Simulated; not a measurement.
# ReDy, r2SCAN +U: a self-consistent calculation at fixed positions

Program: an electronic-structure code (development build), plane waves with its own PAW datasets. The cell is a known structure type with other elements put in, then strained and with its atoms displaced. It was generated, and needn't be a real material.

## Input

Lengths are in Å, energies in eV and positions fractional. Keys for the starting density, mixing and convergence are left out.

```yaml
crystal:
  lattice:
    - [3.499595, -0.020121, -0.008342]
    - [-0.020121, 3.498574, 0.006803]
    - [-0.008342, 0.006803, 3.512541]
  atoms:
    - { symbol: Re, position: [0.971064, 0.012135, 0.040042] }
    - { symbol: Dy, position: [0.542936, 0.491487, 0.631505] }
kpoints:
  mp_grid: { grid: [5, 5, 5], shift: [0.5, 0.5, 0.5] }
magnetization:
  spin_polarized: false
scf:
  occupations: { method: fermi_dirac }
hamiltonian:
  pseudopotentials: { kind: paw }
  xc: r2scan
  hubbard:
    projectors: all-electron-ortho-atomic
    sites: [{ species: Dy, l: f, u_eff: 2.26 }]
basis:
  ecutwfc: 500
```

## Result

- Free energy: -21491.4641 eV per cell, -10745.7321 eV per atom (its zero depends on the PAW datasets)
- Energy extrapolated to zero smearing: -21491.3856 eV per cell
- Valence electrons: 35
- k-points at the start of the run: 63
- Spin: not polarised

Electrons near each atom are the smooth valence density's integral over a sphere (radii in Å: Re 1.40, Dy 1.40). The spheres may overlap, only waves up to 11 Å⁻¹ are summed, and the values aren't ionic charges.

| Atom | Electrons |
|---|---|
| Re 1 | 13.54 |
| Dy 2 | 18.05 |

Eigenvalues of the Hubbard occupation matrices (for one spin):

- Dy 2 4f: 0.06 0.06 0.52 0.99 0.99 1.00 1.00

Long-wave Fourier components of the smooth valence density, as its integral over the cell times exp(-iG·r), in electrons:

| h k l | d, Å | Re | Im |
|---|---|---|---|
| 0 0 1 | 3.513 | -0.15 | 7.94 |
| 1 0 0 | 3.499 | -3.99 | 5.48 |
| 0 1 0 | 3.498 | -4.35 | -1.48 |
| 1 -1 0 | 2.488 | 16.5 | -1.73 |
| 1 0 -1 | 2.485 | 15.1 | 8.42 |
| 0 1 1 | 2.483 | 13.9 | -9.59 |
| 0 1 -1 | 2.474 | 13.2 | 9.36 |
| 1 0 1 | 2.473 | 11.3 | -9.92 |
| 1 1 0 | 2.460 | 16.7 | -1.59 |
| 1 -1 -1 | 2.036 | -3.56 | -1.93 |
| 1 -1 1 | 2.025 | 1.06 | 7.94 |
| 1 1 -1 | 2.016 | -2.77 | -3.33 |
| 1 1 1 | 2.014 | 0.17 | 6.77 |
| 0 0 2 | 1.756 | 2.44 | -8.85 |

A later search on this cell and these settings reached a state 1.5 meV per atom lower, so the state above isn't the ground state.
